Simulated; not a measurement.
# TmRu3Y2, a composed functional: a self-consistent calculation at fixed positions

Program: an electronic-structure code (development build), plane waves with its own PAW datasets. The cell is a known structure type with other elements put in, at an estimated volume. It was generated, and needn't be a real material.

## Input

Lengths are in Å, energies in eV and positions fractional. Keys for the starting density, mixing and convergence are left out.

```yaml
crystal:
  lattice:
    - [6.421982, 0.0, 0.0]
    - [-3.210991, 5.561606, 0.0]
    - [0.0, 0.0, 3.471342]
  atoms:
    - { symbol: Tm, position: [0.0, 0.0, 0.0] }
    - { symbol: Ru, position: [0.5, 0.0, 0.5] }
    - { symbol: Ru, position: [0.5, 0.5, 0.5] }
    - { symbol: Ru, position: [0.0, 0.5, 0.5] }
    - { symbol: "Y", position: [0.3333, 0.6667, 0.0] }
    - { symbol: "Y", position: [0.6666, 0.3333, 0.0] }
kpoints:
  mp_grid: { grid: [2, 2, 3], shift: [0, 0, 0] }
magnetization:
  spin_polarized: false
scf:
  occupations: { method: fermi_dirac }
hamiltonian:
  pseudopotentials: { kind: paw }
  xc:
    exchange: pbe
    correlation: pbe
    exx: { coeff: 0.426, omega: 0.339 }
basis:
  ecutwfc: 420
```

## Result

The hybrid ran on the mesh above. Its free energy and density were then corrected to a 3×3×5 mesh, by adding the change that a PBE run showed between the two meshes.

- Free energy: -38256.6108 eV per cell, -6376.1018 eV per atom (its zero depends on the PAW datasets)
- Valence electrons: 93
- k-points at the start of the run: 6
- Spin: not polarised

Electrons near each atom are the smooth valence density's integral over a sphere (radii in Å: Tm 1.40, Ru 1.40, Y 1.40). The spheres may overlap, only waves up to 11 Å⁻¹ are summed, and the values aren't ionic charges.

| Atom | Electrons |
|---|---|
| Tm 1 | 20.34 |
| Ru 2 | 15.40 |
| Ru 3 | 15.40 |
| Ru 4 | 15.40 |
| Y 5 | 9.63 |
| Y 6 | 9.63 |

Long-wave Fourier components of the smooth valence density, as its integral over the cell times exp(-iG·r), in electrons:

| h k l | d, Å | Re | Im |
|---|---|---|---|
| 0 1 0 | 5.562 | -2.53 | 0.00 |
| 1 0 0 | 5.562 | -2.54 | 0.00 |
| 1 -1 0 | 5.562 | -2.54 | 0.00 |
| 0 0 1 | 3.471 | -3.84 | 0.00 |
| 1 1 0 | 3.211 | 17.0 | 0.00 |
| 1 -2 0 | 3.211 | 17.0 | 0.00 |
| 2 -1 0 | 3.211 | 17.0 | 0.01 |
| 0 1 1 | 2.945 | 19.7 | 0.00 |
| 0 1 -1 | 2.945 | 19.7 | 0.00 |
| 1 0 1 | 2.945 | 19.7 | 0.00 |
| 1 0 -1 | 2.945 | 19.7 | 0.00 |
| 1 -1 1 | 2.945 | 19.7 | 0.00 |
| 1 -1 -1 | 2.945 | 19.7 | 0.00 |
| 0 2 0 | 2.781 | 37.0 | 0.00 |

This state isn't known to be the ground state.
